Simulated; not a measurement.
# Cl2B6Zn4, PBEsol: a self-consistent calculation at fixed positions

Program: an electronic-structure code (development build), plane waves with its own PAW datasets. The cell is a slab in vacuum. It was generated, and needn't be a real material.

## Input

Lengths are in Å, energies in eV and positions fractional. Keys for the starting density, mixing and convergence are left out.

```yaml
crystal:
  lattice:
    - [3.388985, 0.0, 0.0]
    - [-0.71336, 13.601823, 0.0]
    - [0.0, 0.0, 18.97627579]
  atoms:
    - { symbol: Cl, position: [0.237445, 0.505453, 0.50541061] }
    - { symbol: Cl, position: [0.224956, 0.000899, 0.48962686] }
    - { symbol: B, position: [0.974039, 0.2515, 0.47054486] }
    - { symbol: B, position: [0.989349, 0.750744, 0.52735332] }
    - { symbol: B, position: [0.279081, 0.2552, 0.55186045] }
    - { symbol: B, position: [0.453303, 0.752239, 0.5317094] }
    - { symbol: B, position: [0.494145, 0.253952, 0.47600695] }
    - { symbol: B, position: [0.25398, 0.741719, 0.44890835] }
    - { symbol: Zn, position: [0.714872, 0.373757, 0.55207228] }
    - { symbol: Zn, position: [0.763514, 0.869691, 0.45300442] }
    - { symbol: Zn, position: [0.741408, 0.130844, 0.54962269] }
    - { symbol: Zn, position: [0.747656, 0.624381, 0.44792772] }
kpoints:
  mp_grid: { grid: [5, 2, 1], shift: [0.0, 0.5, 0.0] }
magnetization:
  spin_polarized: false
scf:
  occupations: { method: fermi_dirac }
  lower_state_search: "off"
hamiltonian:
  pseudopotentials: { kind: paw }
  xc: pbesol
efield:
  axis: 3
  dipole_correction: true
  amplitude: -0.122
basis:
  ecutwfc: 420
```

## Result

- Free energy: -16151.8020 eV per cell, -1345.9835 eV per atom (its zero depends on the PAW datasets)
- Energy extrapolated to zero smearing: -16151.6436 eV per cell
- Valence electrons: 80
- k-points at the start of the run: 5
- Spin: not polarised

Electrons near each atom are the smooth valence density's integral over a sphere (radii in Å: Cl 1.28, B 1.15, Zn 1.40). The spheres may overlap, only waves up to 11 Å⁻¹ are summed, and the values aren't ionic charges.

| Atom | Electrons |
|---|---|
| Cl 1 | 6.18 |
| Cl 2 | 6.17 |
| B 3 | 2.97 |
| B 4 | 3.13 |
| B 5 | 2.92 |
| B 6 | 3.09 |
| B 7 | 3.26 |
| B 8 | 2.88 |
| Zn 9 | 11.16 |
| Zn 10 | 11.13 |
| Zn 11 | 11.07 |
| Zn 12 | 11.09 |

Long-wave Fourier components of the smooth valence density, as its integral over the cell times exp(-iG·r), in electrons:

| h k l | d, Å | Re | Im |
|---|---|---|---|
| 0 0 1 | 18.976 | -75.9 | 0.13 |
| 0 1 0 | 13.602 | -0.84 | 0.07 |
| 0 1 1 | 11.055 | 10.8 | -0.58 |
| 0 1 -1 | 11.055 | -9.40 | 0.36 |
| 0 0 2 | 9.488 | 64.7 | -0.17 |
| 0 1 2 | 7.782 | -18.7 | 1.12 |
| 0 1 -2 | 7.782 | 18.2 | -0.74 |
| 0 2 0 | 6.801 | -5.16 | -0.34 |
| 0 2 1 | 6.402 | 3.85 | -0.15 |
| 0 2 -1 | 6.402 | 5.16 | 0.69 |
| 0 0 3 | 6.325 | -48.6 | 0.08 |
| 0 1 3 | 5.736 | 23.5 | -1.64 |
| 0 1 -3 | 5.736 | -24.2 | 1.05 |
| 0 2 2 | 5.528 | -1.62 | 0.68 |

This state isn't known to be the ground state.
